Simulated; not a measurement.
# NiGa, HSE06: a self-consistent calculation at fixed positions

Program: an electronic-structure code (development build), plane waves with its own PAW datasets. The cell matches entry 1523760 of the Crystallography Open Database, at 1.010 times its volume per atom.

## Input

Lengths are in Å, energies in eV and positions fractional. Keys for the starting density, mixing and convergence are left out.

```yaml
crystal:
  lattice:
    - [2.895604, 0.0, 0.0]
    - [0.0, 2.895604, 0.0]
    - [0.0, 0.0, 2.895604]
  atoms:
    - { symbol: Ni, position: [0.5, 0.5, 0.5] }
    - { symbol: Ga, position: [0.0, 0.0, 0.0] }
kpoints:
  mp_grid: { grid: [4, 4, 4], shift: [0, 0, 0] }
magnetization:
  spin_polarized: false
scf:
  occupations: { method: fermi_dirac }
hamiltonian:
  pseudopotentials: { kind: paw }
  xc: hse06
basis:
  ecutwfc: 420
```

## Result

The hybrid ran on the mesh above. Its free energy and density were then corrected to a 6×6×6 mesh, by adding the change that a PBE run showed between the two meshes.

- Free energy: -9622.0329 eV per cell, -4811.0165 eV per atom (its zero depends on the PAW datasets)
- Valence electrons: 31
- k-points at the start of the run: 10
- Spin: not polarised

Electrons near each atom are the smooth valence density's integral over a sphere (radii in Å: Ni 1.38, Ga 1.40). The spheres may overlap, only waves up to 11 Å⁻¹ are summed, and the values aren't ionic charges.

| Atom | Electrons |
|---|---|
| Ni 1 | 17.84 |
| Ga 2 | 12.18 |

Long-wave Fourier components of the smooth valence density, as its integral over the cell times exp(-iG·r), in electrons:

| h k l | d, Å | Re | Im |
|---|---|---|---|
| 0 0 1 | 2.896 | -4.58 | 0.00 |
| 0 1 0 | 2.896 | -4.58 | 0.00 |
| 1 0 0 | 2.896 | -4.58 | 0.00 |
| 0 1 1 | 2.047 | 17.8 | 0.00 |
| 0 1 -1 | 2.047 | 17.8 | 0.00 |
| 1 0 1 | 2.047 | 17.8 | 0.00 |
| 1 0 -1 | 2.047 | 17.8 | 0.00 |
| 1 1 0 | 2.047 | 17.8 | 0.00 |
| 1 -1 0 | 2.047 | 17.8 | 0.00 |
| 1 1 1 | 1.672 | -2.92 | 0.00 |
| 1 1 -1 | 1.672 | -2.92 | 0.00 |
| 1 -1 1 | 1.672 | -2.92 | 0.00 |
| 1 -1 -1 | 1.672 | -2.92 | 0.00 |
| 0 0 2 | 1.448 | 12.8 | 0.00 |

This state isn't known to be the ground state.
